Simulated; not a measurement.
# ThCl6Cs2, r2SCAN: a self-consistent calculation at fixed positions

Program: an electronic-structure code (development build), plane waves with its own PAW datasets. The cell matches entry 2310668 of the Crystallography Open Database, at 1.017 times its volume per atom.

## Input

Lengths are in Å, energies in eV and positions fractional. Keys for the starting density, mixing and convergence are left out.

```yaml
crystal:
  lattice:
    - [7.657945, 0.0, 0.0]
    - [-3.828972, 6.631977, 0.0]
    - [0.0, 0.0, 6.072849]
  atoms:
    - { symbol: Th, position: [0.0, 0.0, 0.0] }
    - { symbol: Cl, position: [0.178, 0.822, 0.256] }
    - { symbol: Cl, position: [0.178, 0.356, 0.256] }
    - { symbol: Cl, position: [0.644, 0.822, 0.256] }
    - { symbol: Cl, position: [0.822, 0.178, 0.744] }
    - { symbol: Cl, position: [0.356, 0.178, 0.744] }
    - { symbol: Cl, position: [0.822, 0.644, 0.744] }
    - { symbol: Cs, position: [0.3333, 0.6667, 0.75] }
    - { symbol: Cs, position: [0.6667, 0.3333, 0.25] }
kpoints:
  mp_grid: { grid: [3, 3, 3], shift: [0.0, 0.0, 0.0] }
magnetization:
  spin_polarized: false
scf:
  occupations: { method: fermi_dirac }
  lower_state_search: "off"
hamiltonian:
  pseudopotentials: { kind: paw }
  xc: r2scan
basis:
  ecutwfc: 500
```

## Result

- Free energy: -31139.3966 eV per cell, -3459.9330 eV per atom (its zero depends on the PAW datasets)
- Energy extrapolated to zero smearing: -31139.3966 eV per cell
- Valence electrons: 72
- k-points at the start of the run: 10
- Spin: not polarised

Electrons near each atom are the smooth valence density's integral over a sphere (radii in Å: Th 1.40, Cl 1.28, Cs 1.40). The spheres may overlap, only waves up to 11 Å⁻¹ are summed, and the values aren't ionic charges.

| Atom | Electrons |
|---|---|
| Th 1 | 8.31 |
| Cl 2 | 6.21 |
| Cl 3 | 6.21 |
| Cl 4 | 6.21 |
| Cl 5 | 6.21 |
| Cl 6 | 6.21 |
| Cl 7 | 6.21 |
| Cs 8 | 6.67 |
| Cs 9 | 6.67 |

Long-wave Fourier components of the smooth valence density, as its integral over the cell times exp(-iG·r), in electrons:

| h k l | d, Å | Re | Im |
|---|---|---|---|
| 1 0 0 | 6.632 | 5.22 | 0.00 |
| 0 1 0 | 6.632 | 5.22 | 0.00 |
| 1 -1 0 | 6.632 | 5.21 | 0.00 |
| 0 0 1 | 6.073 | 7.13 | 0.00 |
| 1 0 1 | 4.479 | 4.97 | 0.00 |
| 1 0 -1 | 4.479 | 7.96 | 0.00 |
| 0 1 1 | 4.479 | 7.96 | 0.00 |
| 0 1 -1 | 4.479 | 4.97 | 0.00 |
| 1 -1 1 | 4.479 | 7.97 | 0.00 |
| 1 -1 -1 | 4.479 | 4.97 | 0.00 |
| 1 1 0 | 3.829 | 5.39 | 0.00 |
| 2 -1 0 | 3.829 | 5.39 | 0.00 |
| 1 -2 0 | 3.829 | 5.39 | 0.00 |
| 2 0 0 | 3.316 | -11.0 | 0.00 |

This state isn't known to be the ground state.
